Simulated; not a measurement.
# ErTe4SnRb2, r2SCAN: a self-consistent calculation at fixed positions

Program: an electronic-structure code (development build), plane waves with its own PAW datasets. The cell is a known structure type with other elements put in, then strained and with its atoms displaced. It was generated, and needn't be a real material.

## Input

Lengths are in Å, energies in eV and positions fractional. Keys for the starting density, mixing and convergence are left out.

```yaml
crystal:
  lattice:
    - [-4.566032, 4.099161, 3.914979]
    - [4.483537, -4.200984, 3.938022]
    - [4.651747, 4.2867, -4.036369]
  atoms:
    - { symbol: Er, position: [0.985274, 0.998837, 0.986984], spin: 3.16 }
    - { symbol: Te, position: [0.443953, 0.442805, 0.36562] }
    - { symbol: Te, position: [0.588283, 0.914182, 0.007237] }
    - { symbol: Te, position: [0.09256, 0.106263, 0.66627] }
    - { symbol: Te, position: [0.904591, 0.559009, 0.98883] }
    - { symbol: Sn, position: [0.504139, 0.496634, 0.004055] }
    - { symbol: Rb, position: [0.012452, 0.499071, 0.494951] }
    - { symbol: Rb, position: [0.523852, 0.001095, 0.502289] }
kpoints:
  mp_grid: { grid: [3, 3, 3], shift: [0.5, 0.5, 0.0] }
magnetization:
  spin_polarized: true
scf:
  occupations: { method: fermi_dirac }
  lower_state_search: "off"
hamiltonian:
  pseudopotentials: { kind: paw }
  xc: r2scan
basis:
  ecutwfc: 500
```

## Result

- Free energy: -52681.4514 eV per cell, -6585.1814 eV per atom (its zero depends on the PAW datasets)
- Valence electrons: 118
- Spin: collinear
- Total spin moment of the cell: about 3.0 μB

Electrons near each atom are the smooth valence density's integral over a sphere (radii in Å: Er 1.40, Te 1.40, Sn 1.40, Rb 1.40). The spheres may overlap, only waves up to 11 Å⁻¹ are summed, and the values aren't ionic charges. The spin moments are the program's own, from other spheres that don't overlap.

| Atom | Electrons | Spin moment, μB |
|---|---|---|
| Er 1 | 19.85 | 2.76 |
| Te 2 | 14.14 | 0.02 |
| Te 3 | 14.24 | 0.01 |
| Te 4 | 14.22 | 0.01 |
| Te 5 | 14.18 | 0.01 |
| Sn 6 | 12.19 | 0.03 |
| Rb 7 | 7.46 | 0.00 |
| Rb 8 | 7.47 | 0.00 |

Long-wave Fourier components of the smooth valence density, as its integral over the cell times exp(-iG·r), in electrons:

| h k l | d, Å | Re | Im |
|---|---|---|---|
| 0 0 1 | 6.235 | 28.5 | 3.10 |
| 1 -1 0 | 6.117 | 30.4 | 4.67 |
| 1 0 -1 | 6.015 | 7.04 | 1.05 |
| 0 1 0 | 5.892 | 4.23 | -1.52 |
| 0 1 -1 | 5.809 | 5.73 | -0.21 |
| 1 0 0 | 5.654 | 5.56 | 5.21 |
| 1 -1 -1 | 4.566 | 12.9 | -2.49 |
| 1 -1 1 | 4.191 | 12.6 | 2.35 |
| 1 1 -1 | 3.925 | -8.48 | 0.88 |
| 1 0 -2 | 3.641 | 4.79 | 30.0 |
| 2 -1 -1 | 3.556 | 5.81 | -30.0 |
| 0 1 1 | 3.549 | 11.2 | 30.9 |
| 1 -2 0 | 3.541 | 7.60 | 34.6 |
| 0 1 -2 | 3.494 | 4.86 | 29.7 |

This state isn't known to be the ground state. An open f shell has many self-consistent states, and a run often ends in a higher one.
